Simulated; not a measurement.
# Co4As4, PBEsol with spin-orbit coupling: a self-consistent calculation at fixed positions

Program: an electronic-structure code (development build), plane waves with its own PAW datasets. The cell is strained, with displaced atoms. It was generated, and needn't be a real material.

## Input

Lengths are in Å, energies in eV and positions fractional. Keys for the starting density, mixing and convergence are left out.

```yaml
crystal:
  lattice:
    - [5.299258, -0.017882, -0.027069]
    - [-0.01985, 5.954524, 0.101355]
    - [-0.017864, 0.060257, 3.510153]
  atoms:
    - { symbol: Co, position: [0.970574, 0.1976, 0.225736] }
    - { symbol: Co, position: [0.022587, 0.758823, 0.731485] }
    - { symbol: Co, position: [0.510294, 0.70273, 0.763835] }
    - { symbol: Co, position: [0.512325, 0.325747, 0.2956] }
    - { symbol: As, position: [0.231895, 0.567422, 0.30698] }
    - { symbol: As, position: [0.759833, 0.433376, 0.732489] }
    - { symbol: As, position: [0.300265, 0.083919, 0.816318] }
    - { symbol: As, position: [0.697472, 0.935044, 0.301253] }
kpoints:
  mp_grid: { grid: [4, 3, 5], shift: [0.5, 0.5, 0.5] }
magnetization:
  noncollinear: true
  spin_orbit: true
scf:
  occupations: { method: methfessel_paxton, width: 0.0102 }
hamiltonian:
  pseudopotentials: { kind: paw_fr }
  xc: pbesol
basis:
  ecutwfc: 420
```

## Result

- Free energy: -39626.4162 eV per cell, -4953.3020 eV per atom (its zero depends on the PAW datasets)
- Energy extrapolated to zero smearing: -39626.4162 eV per cell
- Valence electrons: 128
- k-points at the start of the run: 30
- Spin: spinor wavefunctions, with every site's spin moment under 0.01 μB

Electrons near each atom are the smooth valence density's integral over a sphere (radii in Å: Co 1.39, As 1.40). The spheres may overlap, only waves up to 11 Å⁻¹ are summed, and the values aren't ionic charges.

| Atom | Electrons |
|---|---|
| Co 1 | 17.03 |
| Co 2 | 16.98 |
| Co 3 | 17.35 |
| Co 4 | 17.50 |
| As 5 | 14.65 |
| As 6 | 14.76 |
| As 7 | 14.17 |
| As 8 | 14.40 |

Long-wave Fourier components of the smooth valence density, as the integral over the cell of the density times exp(-iG·r), in electrons:

| h k l | d, Å | Re | Im |
|---|---|---|---|
| 0 1 0 | 5.952 | -6.41 | 0.52 |
| 1 0 0 | 5.299 | -6.26 | 2.84 |
| 1 -1 0 | 3.970 | 3.33 | -0.01 |
| 1 1 0 | 3.945 | 11.6 | 0.87 |
| 0 0 1 | 3.509 | -6.30 | 0.83 |
| 0 1 1 | 3.069 | -24.4 | -6.35 |
| 0 1 -1 | 2.978 | 37.4 | -0.55 |
| 0 2 0 | 2.976 | -15.1 | -4.62 |
| 1 0 -1 | 2.939 | -0.38 | -3.48 |
| 1 0 1 | 2.912 | 4.82 | -4.55 |
| 1 -1 -1 | 2.670 | -32.2 | 0.49 |
| 2 0 0 | 2.650 | 12.9 | -3.54 |
| 1 1 1 | 2.642 | 25.1 | -20.1 |
| 1 1 -1 | 2.602 | -30.9 | -6.84 |

A later search on this cell and these settings reached a state 2.3 meV per atom lower, so the state above isn't the ground state.
